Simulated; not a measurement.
# PbBi, a composed functional: a self-consistent calculation at fixed positions

Program: an electronic-structure code (development build), plane waves with its own PAW datasets. The cell is a known structure type with other elements put in, at an estimated volume. It was generated, and needn't be a real material.

## Input

Lengths are in Å, energies in eV and positions fractional. Keys for the starting density, mixing and convergence are left out.

```yaml
crystal:
  lattice:
    - [4.086411, 0.0, 0.0]
    - [0.0, 4.086411, 0.0]
    - [0.0, 0.0, 4.086411]
  atoms:
    - { symbol: Pb, position: [0.0, 0.0, 0.0] }
    - { symbol: Bi, position: [0.5, 0.5, 0.5] }
kpoints:
  mp_grid: { grid: [5, 5, 5], shift: [0.0, 0.0, 0.0] }
magnetization:
  spin_polarized: false
scf:
  occupations: { method: fermi_dirac }
  lower_state_search: "off"
hamiltonian:
  pseudopotentials: { kind: paw }
  xc: { exchange: { rpw86: 0.74, pbe: 0.26 }, correlation: pbe }
basis:
  ecutwfc: 420
```

## Result

- Free energy: -24428.4093 eV per cell, -12214.2047 eV per atom (its zero depends on the PAW datasets)
- Energy extrapolated to zero smearing: -24428.3926 eV per cell
- Valence electrons: 29
- k-points at the start of the run: 10
- Spin: not polarised

Electrons near each atom are the smooth valence density's integral over a sphere (radii in Å: Pb 1.40, Bi 1.40). The spheres may overlap, only waves up to 11 Å⁻¹ are summed, and the values aren't ionic charges.

| Atom | Electrons |
|---|---|
| Pb 1 | 11.89 |
| Bi 2 | 12.73 |

Long-wave Fourier components of the smooth valence density, as its integral over the cell times exp(-iG·r), in electrons:

| h k l | d, Å | Re | Im |
|---|---|---|---|
| 0 0 1 | 4.086 | -0.66 | 0.00 |
| 0 1 0 | 4.086 | -0.66 | 0.00 |
| 1 0 0 | 4.086 | -0.66 | 0.00 |
| 0 1 1 | 2.889 | 14.7 | 0.00 |
| 0 1 -1 | 2.889 | 14.7 | 0.00 |
| 1 0 1 | 2.889 | 14.7 | 0.00 |
| 1 0 -1 | 2.889 | 14.7 | 0.00 |
| 1 1 0 | 2.889 | 14.7 | 0.00 |
| 1 -1 0 | 2.889 | 14.7 | 0.00 |
| 1 1 1 | 2.359 | -0.20 | 0.00 |
| 1 1 -1 | 2.359 | -0.20 | 0.00 |
| 1 -1 1 | 2.359 | -0.20 | 0.00 |
| 1 -1 -1 | 2.359 | -0.20 | 0.00 |
| 0 0 2 | 2.043 | 8.96 | 0.00 |

This state isn't known to be the ground state.
